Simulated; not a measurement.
# Cr2, PBE with spin-orbit coupling: a self-consistent calculation at fixed positions

Program: an electronic-structure code (development build), plane waves with its own PAW datasets. The cell is a known structure type with other elements put in, at an estimated volume. It was generated, and needn't be a real material.

## Input

Lengths are in Å, energies in eV and positions fractional. Keys for the starting density, mixing and convergence are left out.

```yaml
crystal:
  lattice:
    - [2.90615839, 0.12374402, -0.02953129]
    - [-0.06816371, 2.90691918, -0.09618573]
    - [-0.02420534, 0.0271302, 2.83981006]
  atoms:
    - { symbol: Cr, position: [0.008121888, 0.975177649, 0.007039304], spin: 2.81, spin_axis: [0.0, 0.0, 1.0] }
    - { symbol: Cr, position: [0.500957812, 0.486308681, 0.486199083], spin: 2.81, spin_axis: [0.86603, 0.0, 0.5] }
kpoints:
  mp_grid: { grid: [6, 6, 6], shift: [0.5, 0.5, 0.5] }
magnetization:
  noncollinear: true
  spin_orbit: true
scf:
  occupations: { method: fermi_dirac }
hamiltonian:
  pseudopotentials: { kind: paw_fr }
  xc: pbe
basis:
  ecutwfc: 420
```

## Result

The moments were held by a constraint that the input above leaves out: spin_locking {"lock_directions": true}.

- Free energy: -6755.6577 eV per cell, -3377.8289 eV per atom (its zero depends on the PAW datasets)
- Energy extrapolated to zero smearing: -6755.6294 eV per cell
- Valence electrons: 28
- k-points at the start of the run: 216
- Spin: spinor wavefunctions, with every site's spin moment under 0.01 μB

Electrons near each atom are the smooth valence density's integral over a sphere (radii in Å: Cr 1.40). The spheres may overlap, only waves up to 11 Å⁻¹ are summed, and the values aren't ionic charges.

| Atom | Electrons |
|---|---|
| Cr 1 | 13.87 |
| Cr 2 | 13.87 |

Long-wave Fourier components of the smooth valence density, as its integral over the cell times exp(-iG·r), in electrons:

| h k l | d, Å | Re | Im |
|---|---|---|---|
| 0 1 0 | 2.908 | -0.08 | 0.65 |
| 1 0 0 | 2.908 | -0.01 | -0.42 |
| 0 0 1 | 2.839 | 0.03 | -1.19 |
| 1 1 0 | 2.076 | 13.5 | 1.26 |
| 0 1 -1 | 2.055 | 13.3 | 1.33 |
| 1 0 -1 | 2.050 | 13.4 | -0.67 |
| 1 -1 0 | 2.037 | 13.1 | -1.98 |
| 1 0 1 | 2.014 | 13.1 | -0.10 |
| 0 1 1 | 2.008 | 13.0 | 1.86 |
| 1 1 -1 | 1.700 | -0.06 | 0.83 |
| 1 -1 1 | 1.658 | -0.16 | -1.25 |
| 1 1 1 | 1.653 | 0.06 | -0.54 |
| 1 -1 -1 | 1.652 | 0.01 | 0.08 |
| 0 2 0 | 1.454 | 8.11 | 2.00 |
